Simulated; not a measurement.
# ScV2O8K3, PBEsol: a self-consistent calculation at fixed positions

Program: an electronic-structure code (development build), plane waves with its own PAW datasets. The cell is strained, with displaced atoms. It was generated, and needn't be a real material.

## Input

Lengths are in Å, energies in eV and positions fractional. Keys for the starting density, mixing and convergence are left out.

```yaml
crystal:
  lattice:
    - [5.89189991, -0.00605555, -0.00318241]
    - [-2.95119422, 5.04094232, 0.00792881]
    - [-0.00412701, 0.00949015, 7.7025855]
  atoms:
    - { symbol: Sc, position: [0.00167458, 0.99873297, 0.50673222] }
    - { symbol: V, position: [0.65636856, 0.32830355, 0.75006429] }
    - { symbol: V, position: [0.32997561, 0.66264211, 0.25494213] }
    - { symbol: O, position: [0.66755172, 0.33269359, 0.96533587] }
    - { symbol: O, position: [0.3343823, 0.67384454, 0.03732835] }
    - { symbol: O, position: [0.33276976, 0.16186818, 0.66917453] }
    - { symbol: O, position: [0.83894613, 0.18095008, 0.67132225] }
    - { symbol: O, position: [0.83458625, 0.65711633, 0.66850593] }
    - { symbol: O, position: [0.18075863, 0.3487072, 0.33255248] }
    - { symbol: O, position: [0.16669535, 0.82932246, 0.33331124] }
    - { symbol: O, position: [0.65338336, 0.82882765, 0.33106844] }
    - { symbol: K, position: [0.66892674, 0.33726222, 0.3044657] }
    - { symbol: K, position: [0.34691516, 0.67294415, 0.68968304] }
    - { symbol: K, position: [0.01165157, 0.00432992, 0.99880771] }
kpoints:
  mp_grid: { grid: [4, 4, 3], shift: [0.5, 0.0, 0.0] }
magnetization:
  spin_polarized: false
scf:
  occupations: { method: gaussian, width: 0.0914 }
  lower_state_search: "off"
hamiltonian:
  pseudopotentials: { kind: paw }
  xc: pbesol
basis:
  ecutwfc: 420
```

## Result

- Free energy: -16932.3340 eV per cell, -1209.4524 eV per atom (its zero depends on the PAW datasets)
- Energy extrapolated to zero smearing: -16932.3340 eV per cell
- Valence electrons: 112
- k-points at the start of the run: 24
- Spin: not polarised

Electrons near each atom are the smooth valence density's integral over a sphere (radii in Å: Sc 1.40, V 1.40, O 0.95, K 1.40). The spheres may overlap, only waves up to 11 Å⁻¹ are summed, and the values aren't ionic charges.

| Atom | Electrons |
|---|---|
| Sc 1 | 9.73 |
| V 2 | 14.46 |
| V 3 | 14.74 |
| O 4 | 5.66 |
| O 5 | 5.65 |
| O 6 | 5.69 |
| O 7 | 5.65 |
| O 8 | 5.67 |
| O 9 | 5.72 |
| O 10 | 5.66 |
| O 11 | 5.67 |
| K 12 | 7.85 |
| K 13 | 7.85 |
| K 14 | 7.79 |

Long-wave Fourier components of the smooth valence density, as its integral over the cell times exp(-iG·r), in electrons:

| h k l | d, Å | Re | Im |
|---|---|---|---|
| 0 0 1 | 7.703 | -13.5 | 0.35 |
| 1 -1 0 | 5.091 | -2.83 | -0.74 |
| 1 0 0 | 5.082 | -3.53 | -1.30 |
| 0 1 0 | 5.038 | -2.99 | 0.09 |
| 1 -1 -1 | 4.251 | -23.8 | -1.23 |
| 1 -1 1 | 4.243 | 10.7 | 0.10 |
| 1 0 1 | 4.242 | -23.3 | 0.59 |
| 1 0 -1 | 4.241 | 10.7 | 0.20 |
| 0 1 1 | 4.221 | 11.6 | 0.52 |
| 0 1 -1 | 4.211 | -23.3 | -2.20 |
| 0 0 2 | 3.851 | -21.4 | -0.22 |
| 1 -1 -2 | 3.075 | 15.2 | 0.18 |
| 1 0 2 | 3.070 | 16.1 | -1.23 |
| 1 0 -2 | 3.069 | 19.6 | 0.42 |

This state isn't known to be the ground state.
